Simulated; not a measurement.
# Ag4Cd4, r2SCAN: a self-consistent calculation at fixed positions

Program: an electronic-structure code (development build), plane waves with its own PAW datasets. The cell is strained, with displaced atoms. It was generated, and needn't be a real material.

## Input

Lengths are in Å, energies in eV and positions fractional. Keys for the starting density, mixing and convergence are left out.

```yaml
crystal:
  lattice:
    - [3.173305, 0.058882, -3.321479]
    - [0.076263, 6.642279, -0.0415]
    - [3.365676, 0.017382, 3.51385]
  atoms:
    - { symbol: Ag, position: [0.000814, 0.007347, 0.002444] }
    - { symbol: Ag, position: [0.993825, 0.496956, 0.017291] }
    - { symbol: Ag, position: [0.490195, 0.003891, 0.507115] }
    - { symbol: Ag, position: [0.496378, 0.482163, 0.510021] }
    - { symbol: Cd, position: [0.000474, 0.258734, 0.50101] }
    - { symbol: Cd, position: [0.996463, 0.750519, 0.51772] }
    - { symbol: Cd, position: [0.485812, 0.247993, 0.993049] }
    - { symbol: Cd, position: [0.486072, 0.763995, 0.988308] }
kpoints:
  mp_grid: { grid: [4, 3, 4], shift: [0.0, 0.5, 0.5] }
magnetization:
  spin_polarized: false
scf:
  occupations: { method: fermi_dirac, width: 0.0327 }
  lower_state_search: "off"
hamiltonian:
  pseudopotentials: { kind: paw }
  xc: r2scan
basis:
  ecutwfc: 500
```

## Result

- Free energy: -63488.8186 eV per cell, -7936.1023 eV per atom (its zero depends on the PAW datasets)
- Energy extrapolated to zero smearing: -63488.8149 eV per cell
- Valence electrons: 156
- k-points at the start of the run: 24
- Spin: not polarised

Electrons near each atom are the smooth valence density's integral over a sphere (radii in Å: Ag 1.40, Cd 1.40). The spheres may overlap, only waves up to 11 Å⁻¹ are summed, and the values aren't ionic charges.

| Atom | Electrons |
|---|---|
| Ag 1 | 18.13 |
| Ag 2 | 18.10 |
| Ag 3 | 18.12 |
| Ag 4 | 18.12 |
| Cd 5 | 18.83 |
| Cd 6 | 18.77 |
| Cd 7 | 18.82 |
| Cd 8 | 18.78 |

Long-wave Fourier components of the smooth valence density, as its integral over the cell times exp(-iG·r), in electrons:

| h k l | d, Å | Re | Im |
|---|---|---|---|
| 0 1 0 | 6.641 | 0.97 | -3.53 |
| 0 0 1 | 4.861 | -0.01 | 3.71 |
| 1 0 0 | 4.588 | 0.15 | -3.41 |
| 0 1 1 | 3.938 | 0.33 | 2.28 |
| 0 1 -1 | 3.907 | 4.36 | -0.19 |
| 1 1 0 | 3.821 | -2.88 | -0.23 |
| 1 -1 0 | 3.730 | -1.92 | -2.44 |
| 1 0 -1 | 3.413 | -3.35 | 1.95 |
| 0 2 0 | 3.320 | -3.33 | 5.45 |
| 1 0 1 | 3.265 | -2.91 | -4.30 |
| 1 1 -1 | 3.052 | 1.05 | -3.94 |
| 1 -1 -1 | 3.019 | -2.01 | 0.91 |
| 1 1 1 | 2.958 | -1.32 | -1.27 |
| 1 -1 1 | 2.903 | 0.24 | 3.46 |

This state isn't known to be the ground state.
